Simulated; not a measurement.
# MoPdSn3, a composed functional: a self-consistent calculation at fixed positions

Program: an electronic-structure code (development build), plane waves with its own PAW datasets. The cell is a known structure type with other elements put in, at an estimated volume. It was generated, and needn't be a real material.

## Input

Lengths are in Å, energies in eV and positions fractional. Keys for the starting density, mixing and convergence are left out.

```yaml
crystal:
  lattice:
    - [0.0, 4.618037, 0.0]
    - [4.618037, 0.0, 0.0]
    - [2.309018, 2.309018, -5.413419]
  atoms:
    - { symbol: Mo, position: [0.0, 0.0, 0.0] }
    - { symbol: Pd, position: [0.642, 0.642, 0.716] }
    - { symbol: Sn, position: [0.745, 0.245, 0.51] }
    - { symbol: Sn, position: [0.245, 0.745, 0.51] }
    - { symbol: Sn, position: [0.409, 0.409, 0.182] }
kpoints:
  mp_grid: { grid: [4, 4, 4], shift: [0.0, 0.0, 0.5] }
magnetization:
  spin_polarized: false
scf:
  occupations: { method: fermi_dirac }
  lower_state_search: "off"
hamiltonian:
  pseudopotentials: { kind: paw }
  xc: { exchange: r2scan, correlation: pbe }
basis:
  ecutwfc: 500
```

## Result

- Free energy: -30062.4007 eV per cell, -6012.4801 eV per atom (its zero depends on the PAW datasets)
- Energy extrapolated to zero smearing: -30062.2974 eV per cell
- Valence electrons: 74
- k-points at the start of the run: 11
- Spin: not polarised

Electrons near each atom are the smooth valence density's integral over a sphere (radii in Å: Mo 1.40, Pd 1.40, Sn 1.40). The spheres may overlap, only waves up to 11 Å⁻¹ are summed, and the values aren't ionic charges.

| Atom | Electrons |
|---|---|
| Mo 1 | 12.12 |
| Pd 2 | 17.63 |
| Sn 3 | 12.32 |
| Sn 4 | 12.32 |
| Sn 5 | 12.36 |

Long-wave Fourier components of the smooth valence density, as its integral over the cell times exp(-iG·r), in electrons:

| h k l | d, Å | Re | Im |
|---|---|---|---|
| 0 0 1 | 5.413 | -10.1 | 6.24 |
| 0 1 1 | 4.248 | -7.60 | -5.57 |
| 1 0 1 | 4.248 | -7.60 | -5.57 |
| 0 1 0 | 4.248 | -7.60 | 5.57 |
| 1 0 0 | 4.248 | -7.60 | 5.57 |
| 1 1 1 | 3.265 | 12.0 | 0.00 |
| 1 -1 0 | 3.265 | 12.0 | 0.00 |
| 0 1 2 | 2.844 | 18.4 | 2.70 |
| 0 1 -1 | 2.844 | 18.4 | -2.70 |
| 1 0 2 | 2.844 | 18.4 | 2.70 |
| 1 0 -1 | 2.844 | 18.4 | -2.70 |
| 1 1 0 | 2.796 | 23.1 | -2.86 |
| 1 1 2 | 2.796 | 23.1 | 2.86 |
| 1 -1 1 | 2.796 | 23.1 | 2.86 |

This state isn't known to be the ground state.
